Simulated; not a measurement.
# Tb2Ge2Se8K2, RPBE: a self-consistent calculation at fixed positions

Program: an electronic-structure code (development build), plane waves with its own PAW datasets. The cell is a known structure type with other elements put in, then strained and with its atoms displaced. It was generated, and needn't be a real material.

## Input

Lengths are in Å, energies in eV and positions fractional. Keys for the starting density, mixing and convergence are left out.

```yaml
crystal:
  lattice:
    - [6.837634, 0.108495, 0.147243]
    - [0.111413, 7.048531, 0.037637]
    - [-2.627803, 0.001794, 8.216283]
  atoms:
    - { symbol: Tb, position: [0.218684, 0.159211, 0.551011] }
    - { symbol: Tb, position: [0.771904, 0.639384, 0.418075] }
    - { symbol: Ge, position: [0.242178, 0.589867, 0.330847] }
    - { symbol: Ge, position: [0.778489, 0.086559, 0.702016] }
    - { symbol: Se, position: [0.043581, 0.828898, 0.321444] }
    - { symbol: Se, position: [0.008805, 0.363225, 0.746977] }
    - { symbol: Se, position: [0.022085, 0.852756, 0.732679] }
    - { symbol: Se, position: [0.988565, 0.334699, 0.285166] }
    - { symbol: Se, position: [0.586977, 0.119254, 0.870432] }
    - { symbol: Se, position: [0.443704, 0.601689, 0.188542] }
    - { symbol: Se, position: [0.562475, 0.065374, 0.447538] }
    - { symbol: Se, position: [0.421255, 0.527238, 0.562683] }
    - { symbol: K, position: [0.257175, 0.112121, 0.054968] }
    - { symbol: K, position: [0.71311, 0.600712, 0.930547] }
kpoints:
  mp_grid: { grid: [3, 3, 2], shift: [0.5, 0.5, 0.0] }
magnetization:
  spin_polarized: false
scf:
  occupations: { method: fermi_dirac }
  lower_state_search: "off"
hamiltonian:
  pseudopotentials: { kind: paw }
  xc: rpbe
basis:
  ecutwfc: 420
```

## Result

- Free energy: -75397.3477 eV per cell, -5385.5248 eV per atom (its zero depends on the PAW datasets)
- Energy extrapolated to zero smearing: -75396.5259 eV per cell
- Valence electrons: 212
- k-points at the start of the run: 10
- Spin: not polarised

Electrons near each atom are the smooth valence density's integral over a sphere (radii in Å: Tb 1.40, Ge 1.40, Se 1.40, K 1.40). The spheres may overlap, only waves up to 11 Å⁻¹ are summed, and the values aren't ionic charges.

| Atom | Electrons |
|---|---|
| Tb 1 | 16.86 |
| Tb 2 | 16.90 |
| Ge 3 | 14.05 |
| Ge 4 | 13.35 |
| Se 5 | 15.39 |
| Se 6 | 15.03 |
| Se 7 | 15.09 |
| Se 8 | 15.12 |
| Se 9 | 15.15 |
| Se 10 | 15.43 |
| Se 11 | 15.14 |
| Se 12 | 15.38 |
| K 13 | 7.84 |
| K 14 | 7.83 |

Long-wave Fourier components of the smooth valence density, as its integral over the cell times exp(-iG·r), in electrons:

| h k l | d, Å | Re | Im |
|---|---|---|---|
| 0 0 1 | 8.271 | -51.1 | -1.60 |
| 0 1 0 | 7.046 | -5.19 | -5.32 |
| 1 0 0 | 6.555 | 11.5 | -4.77 |
| 1 0 -1 | 6.040 | 12.5 | 3.23 |
| 0 1 1 | 5.390 | 33.1 | 27.0 |
| 0 1 -1 | 5.337 | -25.3 | -34.6 |
| 1 1 0 | 4.881 | -1.11 | 10.1 |
| 1 -1 0 | 4.721 | 7.27 | 7.68 |
| 1 1 -1 | 4.640 | 18.7 | -5.43 |
| 1 0 1 | 4.546 | -26.2 | 14.1 |
| 1 -1 -1 | 4.534 | -15.8 | 0.15 |
| 0 0 2 | 4.135 | -23.4 | 22.7 |
| 1 0 -2 | 4.056 | -24.0 | -10.3 |
| 1 1 1 | 3.871 | -7.69 | -12.0 |

This state isn't known to be the ground state.
